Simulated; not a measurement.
# F6Ta2Ir, a composed functional: a self-consistent calculation at fixed positions

Program: an electronic-structure code (development build), plane waves with its own PAW datasets. The cell is a known structure type with other elements put in, then strained and with its atoms displaced. It was generated, and needn't be a real material.

## Input

Lengths are in Å, energies in eV and positions fractional. Keys for the starting density, mixing and convergence are left out.

```yaml
crystal:
  lattice:
    - [5.146592, 0.052273, -0.011013]
    - [-2.528026, 4.156583, -0.098602]
    - [-0.008848, -0.096577, 4.136918]
  atoms:
    - { symbol: F, position: [0.165914, 0.841237, 0.231822] }
    - { symbol: F, position: [0.161095, 0.328227, 0.220295] }
    - { symbol: F, position: [0.670771, 0.830435, 0.231097] }
    - { symbol: F, position: [0.838762, 0.163127, 0.774571] }
    - { symbol: F, position: [0.325786, 0.16382, 0.771714] }
    - { symbol: F, position: [0.832535, 0.65623, 0.766148] }
    - { symbol: Ta, position: [0.336271, 0.668248, 0.717261] }
    - { symbol: Ta, position: [0.667225, 0.338975, 0.288156] }
    - { symbol: Ir, position: [0.014874, 0.005432, 0.997593] }
kpoints:
  mp_grid: { grid: [4, 4, 4], shift: [0.0, 0.0, 0.5] }
magnetization:
  spin_polarized: false
scf:
  occupations: { method: fermi_dirac, width: 0.0436 }
  lower_state_search: "off"
hamiltonian:
  pseudopotentials: { kind: paw }
  xc: { exchange: r2scan, correlation: pbe }
basis:
  ecutwfc: 500
```

## Result

- Free energy: -36665.8972 eV per cell, -4073.9886 eV per atom (its zero depends on the PAW datasets)
- Energy extrapolated to zero smearing: -36665.8776 eV per cell
- Valence electrons: 85
- k-points at the start of the run: 32
- Spin: not polarised

Electrons near each atom are the smooth valence density's integral over a sphere (radii in Å: F 0.96, Ta 1.40, Ir 1.40). The spheres may overlap, only waves up to 11 Å⁻¹ are summed, and the values aren't ionic charges.

| Atom | Electrons |
|---|---|
| F 1 | 7.06 |
| F 2 | 7.23 |
| F 3 | 6.92 |
| F 4 | 7.00 |
| F 5 | 7.07 |
| F 6 | 7.05 |
| Ta 7 | 11.02 |
| Ta 8 | 11.03 |
| Ir 9 | 20.71 |

Long-wave Fourier components of the smooth valence density, as its integral over the cell times exp(-iG·r), in electrons:

| h k l | d, Å | Re | Im |
|---|---|---|---|
| 1 0 0 | 4.423 | 10.5 | -1.12 |
| 1 -1 0 | 4.341 | 10.9 | -1.07 |
| 0 1 0 | 4.178 | 9.83 | -0.50 |
| 0 0 1 | 4.133 | 13.4 | 0.29 |
| 1 0 -1 | 3.064 | 10.2 | -1.53 |
| 1 -1 1 | 3.027 | 9.90 | -0.20 |
| 0 1 -1 | 3.012 | 14.2 | -0.78 |
| 1 0 1 | 2.978 | 14.4 | -1.32 |
| 1 -1 -1 | 2.961 | 14.3 | 0.40 |
| 0 1 1 | 2.870 | 10.2 | -0.89 |
| 2 -1 0 | 2.573 | 9.28 | -1.25 |
| 1 1 0 | 2.471 | 8.52 | -2.58 |
| 1 -2 0 | 2.429 | 8.25 | 0.52 |
| 2 0 0 | 2.212 | -10.3 | -1.32 |

This state isn't known to be the ground state.
